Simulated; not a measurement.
# Li2Au2Nd2, PBE +U: a self-consistent calculation at fixed positions

Program: an electronic-structure code (development build), plane waves with its own PAW datasets. The cell is a known structure type with other elements put in, at an estimated volume. It was generated, and needn't be a real material.

## Input

Lengths are in Å, energies in eV and positions fractional. Keys for the starting density, mixing and convergence are left out.

```yaml
crystal:
  lattice:
    - [2.42510638, 4.20040645, 0.0]
    - [-2.42510638, 4.20040645, 0.0]
    - [0.0, 0.0, 6.26889129]
  atoms:
    - { symbol: Li, position: [0.0, 0.0, 0.0] }
    - { symbol: Li, position: [0.0, 0.0, 0.5] }
    - { symbol: Au, position: [0.3333, 0.3334, 0.25] }
    - { symbol: Au, position: [0.6666, 0.6667, 0.75] }
    - { symbol: Nd, position: [0.6667, 0.6666, 0.25], spin: 3.0 }
    - { symbol: Nd, position: [0.3334, 0.3333, 0.75], spin: 3.0 }
kpoints:
  mp_grid: { grid: [4, 4, 3], shift: [0.0, 0.0, 0.5] }
magnetization:
  spin_polarized: true
scf:
  occupations: { method: cold, width: 0.2961 }
hamiltonian:
  pseudopotentials: { kind: paw }
  xc: pbe
  hubbard:
    projectors: all-electron-ortho-atomic
    sites: [{ species: Nd, l: f, u_eff: 4.15 }]
basis:
  ecutwfc: 420
```

## Result

- Free energy: -41371.0268 eV per cell, -6895.1711 eV per atom (its zero depends on the PAW datasets)
- Energy extrapolated to zero smearing: -41371.0196 eV per cell
- Valence electrons: 72
- k-points at the start of the run: 26 (the crystal's symmetry wasn't imposed)
- Spin: collinear
- Total spin moment of the cell: about 7.5 μB

Electrons near each atom are the smooth valence density's integral over a sphere (radii in Å: Li 1.40, Au 1.40, Nd 1.40). The spheres may overlap, only waves up to 11 Å⁻¹ are summed, and the values aren't ionic charges. The spin moments are the program's own, from other spheres that don't overlap.

| Atom | Electrons | Spin moment, μB |
|---|---|---|
| Li 1 | 2.67 | 0.10 |
| Li 2 | 2.67 | 0.10 |
| Au 3 | 18.01 | 0.04 |
| Au 4 | 18.01 | 0.04 |
| Nd 5 | 11.60 | 3.12 |
| Nd 6 | 11.60 | 3.12 |

Long-wave Fourier components of the smooth valence density, as its integral over the cell times exp(-iG·r), in electrons:

| h k l | d, Å | Re | Im |
|---|---|---|---|
| 0 1 0 | 4.200 | -19.4 | 0.00 |
| 1 0 0 | 4.200 | -19.4 | 0.00 |
| 1 1 0 | 4.200 | -19.3 | 0.00 |
| 0 1 1 | 3.490 | -9.49 | 0.01 |
| 0 1 -1 | 3.490 | 9.49 | -0.01 |
| 1 0 1 | 3.490 | -9.49 | -0.01 |
| 1 0 -1 | 3.490 | 9.49 | 0.01 |
| 1 1 1 | 3.490 | 9.49 | 0.00 |
| 1 1 -1 | 3.490 | -9.49 | 0.00 |
| 0 0 2 | 3.134 | -34.3 | 0.01 |
| 0 1 2 | 2.512 | 18.0 | 0.00 |
| 0 1 -2 | 2.512 | 18.0 | 0.00 |
| 1 0 2 | 2.512 | 18.0 | 0.00 |
| 1 0 -2 | 2.512 | 18.0 | 0.00 |

This state isn't known to be the ground state. An open f shell has many self-consistent states, and a run often ends in a higher one.
